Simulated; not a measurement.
# Bi4Cu4, PBE with spin-orbit coupling: a self-consistent calculation at fixed positions

Program: an electronic-structure code (development build), plane waves with its own PAW datasets. The cell matches entry 4002817 of the Crystallography Open Database, at 1.019 times its volume per atom.

## Input

Lengths are in Å, energies in eV and positions fractional. Keys for the starting density, mixing and convergence are left out.

```yaml
crystal:
  lattice:
    - [5.221214, 0.0, 0.0]
    - [0.0, 4.257065, 0.0]
    - [0.0, 0.0, 7.915407]
  atoms:
    - { symbol: Bi, position: [0.25, 0.5, 0.18132] }
    - { symbol: Bi, position: [0.75, 0.5, 0.81868] }
    - { symbol: Cu, position: [0.25, 0.0, 0.41838] }
    - { symbol: Cu, position: [0.75, 0.0, 0.58162] }
    - { symbol: Bi, position: [0.25, 0.0, 0.75927] }
    - { symbol: Bi, position: [0.75, 0.0, 0.24073] }
    - { symbol: Cu, position: [0.0, 0.5, 0.5] }
    - { symbol: Cu, position: [0.5, 0.5, 0.5] }
kpoints:
  mp_grid: { grid: [4, 4, 3], shift: [0.5, 0.5, 0.5] }
magnetization:
  noncollinear: true
  spin_orbit: true
scf:
  occupations: { method: gaussian, width: 0.075 }
hamiltonian:
  pseudopotentials: { kind: paw_fr }
  xc: pbe
basis:
  ecutwfc: 420
```

## Result

- Free energy: -76255.2964 eV per cell, -9531.9120 eV per atom (its zero depends on the PAW datasets)
- Energy extrapolated to zero smearing: -76255.2933 eV per cell
- Valence electrons: 136
- k-points at the start of the run: 8
- Spin: spinor wavefunctions, with every site's spin moment under 0.01 μB

Electrons near each atom are the smooth valence density's integral over a sphere (radii in Å: Bi 1.40, Cu 1.40). The spheres may overlap, only waves up to 11 Å⁻¹ are summed, and the values aren't ionic charges.

| Atom | Electrons |
|---|---|
| Bi 1 | 12.83 |
| Bi 2 | 12.83 |
| Cu 3 | 18.62 |
| Cu 4 | 18.62 |
| Bi 5 | 12.84 |
| Bi 6 | 12.84 |
| Cu 7 | 18.59 |
| Cu 8 | 18.59 |

Long-wave Fourier components of the smooth valence density, as its integral over the cell times exp(-iG·r), in electrons:

| h k l | d, Å | Re | Im |
|---|---|---|---|
| 0 0 1 | 7.915 | -55.2 | 0.00 |
| 1 0 1 | 4.358 | -14.3 | 0.00 |
| 1 0 -1 | 4.358 | 14.3 | 0.00 |
| 0 1 0 | 4.257 | -0.04 | 0.00 |
| 0 0 2 | 3.958 | 15.9 | 0.00 |
| 0 1 1 | 3.749 | -2.90 | 0.00 |
| 0 1 -1 | 3.749 | -2.90 | 0.00 |
| 1 0 2 | 3.154 | 14.7 | 0.00 |
| 1 0 -2 | 3.154 | -14.7 | 0.00 |
| 1 1 1 | 3.045 | 16.2 | 0.00 |
| 1 1 -1 | 3.045 | -16.2 | 0.00 |
| 1 -1 1 | 3.045 | 16.2 | 0.00 |
| 1 -1 -1 | 3.045 | -16.2 | 0.00 |
| 0 1 2 | 2.899 | -19.0 | 0.00 |

This state isn't known to be the ground state.
